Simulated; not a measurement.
# IHgCl2, PBE: a self-consistent calculation at fixed positions

Program: an electronic-structure code (development build), plane waves with its own PAW datasets. The cell is a known structure type with other elements put in, at an estimated volume. It was generated, and needn't be a real material.

## Input

Lengths are in Å, energies in eV and positions fractional. Keys for the starting density, mixing and convergence are left out.

```yaml
crystal:
  lattice:
    - [5.226819, 0.0, 0.0]
    - [1.730126, 4.932171, 0.0]
    - [1.730126, 1.226577, 4.777221]
  atoms:
    - { symbol: I, position: [0.5, 0.5, 0.5] }
    - { symbol: Hg, position: [0.0, 0.0, 0.0] }
    - { symbol: Cl, position: [0.2913, 0.2913, 0.2913] }
    - { symbol: Cl, position: [0.7087, 0.7087, 0.7087] }
kpoints:
  mp_grid: { grid: [4, 4, 4], shift: [0.5, 0.5, 0.5] }
magnetization:
  spin_polarized: false
scf:
  occupations: { method: gaussian, width: 0.0805 }
  lower_state_search: "off"
hamiltonian:
  pseudopotentials: { kind: paw }
  xc: pbe
basis:
  ecutwfc: 420
```

## Result

- Free energy: -23485.2847 eV per cell, -5871.3212 eV per atom (its zero depends on the PAW datasets)
- Energy extrapolated to zero smearing: -23485.2710 eV per cell
- Valence electrons: 51
- k-points at the start of the run: 10
- Spin: not polarised

Electrons near each atom are the smooth valence density's integral over a sphere (radii in Å: I 1.40, Hg 1.40, Cl 1.28). The spheres may overlap, only waves up to 11 Å⁻¹ are summed, and the values aren't ionic charges.

| Atom | Electrons |
|---|---|
| I 1 | 14.99 |
| Hg 2 | 18.39 |
| Cl 3 | 6.15 |
| Cl 4 | 6.15 |

Long-wave Fourier components of the smooth valence density, as its integral over the cell times exp(-iG·r), in electrons:

| h k l | d, Å | Re | Im |
|---|---|---|---|
| 0 0 1 | 4.777 | 0.24 | 0.00 |
| 1 0 0 | 4.777 | 0.24 | 0.00 |
| 0 1 0 | 4.777 | 0.24 | 0.00 |
| 1 0 1 | 3.897 | 18.9 | 0.00 |
| 1 1 0 | 3.897 | 18.9 | 0.00 |
| 0 1 1 | 3.897 | 18.9 | 0.00 |
| 1 1 1 | 3.890 | 9.29 | 0.00 |
| 0 1 -1 | 3.023 | 29.6 | 0.00 |
| 1 0 -1 | 3.023 | 29.6 | 0.00 |
| 1 -1 0 | 3.023 | 29.6 | 0.00 |
| 1 1 -1 | 2.554 | 0.86 | 0.00 |
| 1 -1 1 | 2.554 | 0.86 | 0.00 |
| 1 -1 -1 | 2.554 | 0.86 | 0.00 |
| 1 1 2 | 2.549 | 22.2 | 0.00 |

This state isn't known to be the ground state.
